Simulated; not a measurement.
# Ag2Fe2S4, r2SCAN +U: a self-consistent calculation at fixed positions

Program: an electronic-structure code (development build), plane waves with its own PAW datasets. The cell is strained, with displaced atoms. It was generated, and needn't be a real material.

## Input

Lengths are in Å, energies in eV and positions fractional. Keys for the starting density, mixing and convergence are left out.

```yaml
crystal:
  lattice:
    - [-0.008293, 5.21515, 0.00042]
    - [5.218797, -0.008293, -0.013833]
    - [2.619052, 2.603009, -5.233993]
  atoms:
    - { symbol: Ag, position: [0.031801, 0.990673, 0.983766] }
    - { symbol: Ag, position: [0.72577, 0.237787, 0.51581] }
    - { symbol: Fe, position: [0.477296, 0.475277, 0.005156] }
    - { symbol: Fe, position: [0.220759, 0.721528, 0.506616] }
    - { symbol: S, position: [0.38868, 0.416267, 0.735826] }
    - { symbol: S, position: [0.583226, 0.130581, 0.241562] }
    - { symbol: S, position: [0.861591, 0.848224, 0.750859] }
    - { symbol: S, position: [0.161064, 0.63805, 0.235719] }
kpoints:
  mp_grid: { grid: [4, 4, 4], shift: [0.5, 0.0, 0.5] }
magnetization:
  spin_polarized: true
scf:
  occupations: { method: fermi_dirac }
hamiltonian:
  pseudopotentials: { kind: paw }
  xc: r2scan
  hubbard:
    projectors: all-electron-ortho-atomic
    sites: [{ species: Fe, l: d, u_eff: 3.02 }]
basis:
  ecutwfc: 500
```

## Result

- Free energy: -27801.5054 eV per cell, -3475.1882 eV per atom (its zero depends on the PAW datasets)
- Energy extrapolated to zero smearing: -27801.5047 eV per cell
- Valence electrons: 94
- k-points at the start of the run: 32
- Spin: collinear
- Total spin moment of the cell: about 0.0 μB

Electrons near each atom are the smooth valence density's integral over a sphere (radii in Å: Ag 1.40, Fe 1.40, S 1.32). The spheres may overlap, only waves up to 11 Å⁻¹ are summed, and the values aren't ionic charges. The spin moments are the program's own, from other spheres that don't overlap.

| Atom | Electrons | Spin moment, μB |
|---|---|---|
| Ag 1 | 18.41 | 0.00 |
| Ag 2 | 18.42 | 0.00 |
| Fe 3 | 16.11 | 3.33 |
| Fe 4 | 15.91 | -3.39 |
| S 5 | 5.90 | 0.00 |
| S 6 | 5.66 | 0.02 |
| S 7 | 5.70 | 0.00 |
| S 8 | 5.85 | -0.01 |

Long-wave Fourier components of the smooth valence density, as its integral over the cell times exp(-iG·r), in electrons:

| h k l | d, Å | Re | Im |
|---|---|---|---|
| 0 0 1 | 5.227 | 0.29 | 3.41 |
| 0 1 1 | 4.679 | 3.37 | 2.23 |
| 1 0 0 | 4.667 | 0.17 | -3.72 |
| 1 0 1 | 4.666 | -0.53 | -4.39 |
| 0 1 0 | 4.659 | 0.13 | -2.11 |
| 1 -1 0 | 3.695 | -0.30 | -5.20 |
| 1 1 1 | 3.683 | 0.32 | -2.83 |
| 1 -1 -1 | 3.023 | 47.0 | -12.1 |
| 1 1 2 | 3.016 | 47.9 | -3.49 |
| 1 -1 1 | 3.012 | 46.5 | 7.16 |
| 1 1 0 | 3.006 | 46.6 | 18.6 |
| 0 1 2 | 2.905 | -1.16 | 0.54 |
| 1 0 -1 | 2.898 | 2.82 | -7.28 |
| 1 0 2 | 2.897 | 3.63 | 1.45 |

This state isn't known to be the ground state.
